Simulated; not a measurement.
# Nb4Cr4N4, r2SCAN: a self-consistent calculation at fixed positions

Program: an electronic-structure code (development build), plane waves with its own PAW datasets. The cell is strained, with displaced atoms. It was generated, and needn't be a real material.

## Input

Lengths are in Å, energies in eV and positions fractional. Keys for the starting density, mixing and convergence are left out.

```yaml
crystal:
  lattice:
    - [4.375029, 0.016427, -0.005919]
    - [0.016427, 4.354094, -0.010793]
    - [-0.010172, -0.018547, 7.448816]
  atoms:
    - { symbol: Nb, position: [0.986985, 0.492731, 0.662354] }
    - { symbol: Nb, position: [0.464619, 0.033873, 0.671866] }
    - { symbol: Nb, position: [0.022427, 0.020457, 0.32153] }
    - { symbol: Nb, position: [0.539299, 0.476078, 0.326277] }
    - { symbol: Cr, position: [0.016793, 0.963696, 0.907169] }
    - { symbol: Cr, position: [0.486111, 0.474262, 0.909648] }
    - { symbol: Cr, position: [0.988493, 0.474447, 0.101443] }
    - { symbol: Cr, position: [0.547533, 0.988785, 0.095777] }
    - { symbol: "N", position: [0.981916, 0.987168, 0.632322] }
    - { symbol: "N", position: [0.494799, 0.496568, 0.617968] }
    - { symbol: "N", position: [0.973939, 0.496524, 0.388659] }
    - { symbol: "N", position: [0.493273, 0.976716, 0.371147] }
kpoints:
  mp_grid: { grid: [4, 4, 3], shift: [0.5, 0.5, 0.0] }
magnetization:
  spin_polarized: false
scf:
  occupations: { method: cold, width: 0.263 }
  lower_state_search: "off"
hamiltonian:
  pseudopotentials: { kind: paw }
  xc: r2scan
basis:
  ecutwfc: 500
```

## Result

- Free energy: -33331.6173 eV per cell, -2777.6348 eV per atom (its zero depends on the PAW datasets)
- Energy extrapolated to zero smearing: -33331.6246 eV per cell
- Valence electrons: 128
- k-points at the start of the run: 24
- Spin: not polarised

Electrons near each atom are the smooth valence density's integral over a sphere (radii in Å: Nb 1.40, Cr 1.40, N 1.02). The spheres may overlap, only waves up to 11 Å⁻¹ are summed, and the values aren't ionic charges.

| Atom | Electrons |
|---|---|
| Nb 1 | 11.69 |
| Nb 2 | 11.65 |
| Nb 3 | 11.63 |
| Nb 4 | 11.79 |
| Cr 5 | 13.64 |
| Cr 6 | 13.56 |
| Cr 7 | 13.68 |
| Cr 8 | 13.71 |
| N 9 | 5.08 |
| N 10 | 5.09 |
| N 11 | 5.19 |
| N 12 | 5.08 |

Long-wave Fourier components of the smooth valence density, as the integral over the cell of the density times exp(-iG·r), in electrons:

| h k l | d, Å | Re | Im |
|---|---|---|---|
| 0 0 1 | 7.449 | 7.96 | -1.35 |
| 1 0 0 | 4.375 | 0.76 | 2.54 |
| 0 1 0 | 4.354 | -0.25 | -4.52 |
| 1 0 -1 | 3.777 | -5.62 | 1.21 |
| 1 0 1 | 3.768 | 4.97 | 0.77 |
| 0 1 -1 | 3.767 | 2.45 | 1.16 |
| 0 1 1 | 3.751 | 0.40 | 1.59 |
| 0 0 2 | 3.724 | -2.15 | -1.75 |
| 1 1 0 | 3.098 | -0.04 | -0.48 |
| 1 -1 0 | 3.075 | 0.28 | -5.58 |
| 1 1 -1 | 2.866 | 6.13 | -1.87 |
| 1 1 1 | 2.855 | -3.36 | 11.2 |
| 1 -1 1 | 2.844 | 5.70 | 10.0 |
| 1 -1 -1 | 2.840 | -3.27 | -4.34 |

This state isn't known to be the ground state. Spin polarisation was switched off, and a magnetic state may lie much lower.
